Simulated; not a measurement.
# La4S8Cu4, r2SCAN: a self-consistent calculation at fixed positions

Program: an electronic-structure code (development build), plane waves with its own PAW datasets. The cell is strained, with displaced atoms. It was generated, and needn't be a real material.

## Input

Lengths are in Å, energies in eV and positions fractional. Keys for the starting density, mixing and convergence are left out.

```yaml
crystal:
  lattice:
    - [6.926226, 0.327153, 0.010845]
    - [0.361349, 7.023336, -0.07369]
    - [-1.089564, -0.120997, 7.006592]
  atoms:
    - { symbol: La, position: [0.859321, 0.046286, 0.194609] }
    - { symbol: La, position: [0.186051, 0.557184, 0.323289] }
    - { symbol: La, position: [0.217377, 0.930285, 0.803966] }
    - { symbol: La, position: [0.788148, 0.459732, 0.694453] }
    - { symbol: S, position: [0.423615, 0.62204, 0.732728] }
    - { symbol: S, position: [0.573838, 0.101671, 0.790472] }
    - { symbol: S, position: [0.581991, 0.389899, 0.277027] }
    - { symbol: S, position: [0.444283, 0.862579, 0.216831] }
    - { symbol: Cu, position: [0.428924, 0.134537, 0.425639] }
    - { symbol: Cu, position: [0.592443, 0.684232, 0.063443] }
    - { symbol: Cu, position: [0.586181, 0.82806, 0.563625] }
    - { symbol: Cu, position: [0.405001, 0.35726, 0.913] }
    - { symbol: S, position: [0.090063, 0.204911, 0.49101] }
    - { symbol: S, position: [0.918769, 0.718297, 0.991692] }
    - { symbol: S, position: [0.916593, 0.750591, 0.491907] }
    - { symbol: S, position: [0.099639, 0.273115, 0.036792] }
kpoints:
  mp_grid: { grid: [3, 3, 3], shift: [0.5, 0.0, 0.0] }
magnetization:
  spin_polarized: false
scf:
  occupations: { method: fermi_dirac, width: 0.0247 }
  lower_state_search: "off"
hamiltonian:
  pseudopotentials: { kind: paw }
  xc: r2scan
basis:
  ecutwfc: 500
```

## Result

- Free energy: -58854.2590 eV per cell, -3678.3912 eV per atom (its zero depends on the PAW datasets)
- Energy extrapolated to zero smearing: -58854.2590 eV per cell
- Valence electrons: 168
- k-points at the start of the run: 14
- Spin: not polarised

Electrons near each atom are the smooth valence density's integral over a sphere (radii in Å: La 1.40, S 1.32, Cu 1.40). The spheres may overlap, only waves up to 11 Å⁻¹ are summed, and the values aren't ionic charges.

| Atom | Electrons |
|---|---|
| La 1 | 8.20 |
| La 2 | 8.22 |
| La 3 | 8.20 |
| La 4 | 8.16 |
| S 5 | 5.63 |
| S 6 | 5.42 |
| S 7 | 5.35 |
| S 8 | 5.73 |
| Cu 9 | 18.45 |
| Cu 10 | 18.94 |
| Cu 11 | 18.58 |
| Cu 12 | 18.50 |
| S 13 | 5.45 |
| S 14 | 5.49 |
| S 15 | 5.51 |
| S 16 | 5.42 |

Long-wave Fourier components of the smooth valence density, as its integral over the cell times exp(-iG·r), in electrons:

| h k l | d, Å | Re | Im |
|---|---|---|---|
| 0 0 1 | 7.007 | -0.84 | 0.08 |
| 0 1 0 | 6.997 | 1.13 | 8.13 |
| 1 0 0 | 6.822 | -49.5 | -0.07 |
| 1 0 -1 | 5.302 | -0.10 | 4.33 |
| 1 1 0 | 5.132 | -26.5 | -4.68 |
| 0 1 -1 | 5.003 | -22.5 | 5.19 |
| 0 1 1 | 4.901 | -24.0 | -4.28 |
| 1 -1 0 | 4.670 | 23.2 | 3.65 |
| 1 0 1 | 4.558 | 2.54 | -6.12 |
| 1 1 -1 | 4.419 | 19.2 | -1.44 |
| 1 -1 -1 | 4.056 | 19.8 | 2.31 |
| 1 1 1 | 3.909 | 27.0 | 3.03 |
| 1 -1 1 | 3.736 | 34.5 | 5.42 |
| 0 0 2 | 3.504 | 23.9 | 4.98 |

This state isn't known to be the ground state.
